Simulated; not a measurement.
# SbMgCu, HSE06: a self-consistent calculation at fixed positions

Program: an electronic-structure code (development build), plane waves with its own PAW datasets. The cell is strained, with displaced atoms. It was generated, and needn't be a real material.

## Input

Lengths are in Å, energies in eV and positions fractional. Keys for the starting density, mixing and convergence are left out.

```yaml
crystal:
  lattice:
    - [-0.025974, 3.163162, 3.113739]
    - [3.219405, -0.010358, 3.098122]
    - [3.186193, 3.114334, 0.022854]
  atoms:
    - { symbol: Sb, position: [0.998388, 0.982208, 0.006343] }
    - { symbol: Mg, position: [0.535013, 0.513956, 0.517689] }
    - { symbol: Cu, position: [0.247276, 0.245444, 0.22113], spin: 1.0 }
kpoints:
  mp_grid: { grid: [3, 3, 3], shift: [0, 0, 0] }
magnetization:
  spin_polarized: true
scf:
  occupations: { method: methfessel_paxton, width: 0.081 }
hamiltonian:
  pseudopotentials: { kind: paw }
  xc: hse06
basis:
  ecutwfc: 420
```

## Result

The hybrid ran on the mesh above. Its free energy and density were then corrected to a 5×5×5 mesh, by adding the change that a PBE run showed between the two meshes.

- Free energy: -15037.9118 eV per cell, -5012.6373 eV per atom (its zero depends on the PAW datasets)
- Valence electrons: 44
- k-points at the start of the run: 14
- Spin: collinear
- Total spin moment of the cell: about 0.2 μB

Electrons near each atom are the smooth valence density's integral over a sphere (radii in Å: Sb 1.40, Mg 1.40, Cu 1.40). The spheres may overlap, only waves up to 11 Å⁻¹ are summed, and the values aren't ionic charges. The spin moments are the program's own, from other spheres that don't overlap.

| Atom | Electrons | Spin moment, μB |
|---|---|---|
| Sb 1 | 13.20 | 0.03 |
| Mg 2 | 8.93 | 0.04 |
| Cu 3 | 18.64 | 0.04 |

Long-wave Fourier components of the smooth valence density, as the integral over the cell of the density times exp(-iG·r), in electrons:

| h k l | d, Å | Re | Im |
|---|---|---|---|
| 1 0 0 | 3.672 | 3.18 | -14.0 |
| 0 1 0 | 3.647 | 3.10 | -13.9 |
| 1 1 1 | 3.633 | -0.29 | 19.4 |
| 0 0 1 | 3.597 | 5.51 | -15.0 |
| 0 1 1 | 3.215 | 1.76 | -3.93 |
| 1 0 1 | 3.143 | 1.38 | -5.60 |
| 1 1 0 | 3.094 | 1.00 | -1.75 |
| 1 -1 0 | 2.269 | 25.3 | -1.63 |
| 1 2 1 | 2.232 | 23.8 | 1.41 |
| 1 1 2 | 2.227 | 23.2 | 2.07 |
| 1 0 -1 | 2.227 | 24.8 | -2.36 |
| 2 1 1 | 2.219 | 23.4 | -0.07 |
| 0 1 -1 | 2.192 | 24.5 | -0.75 |
| 1 -1 -1 | 1.939 | 2.09 | 10.7 |

This state isn't known to be the ground state. The atoms' spin moments are those before the correction to the finer mesh.
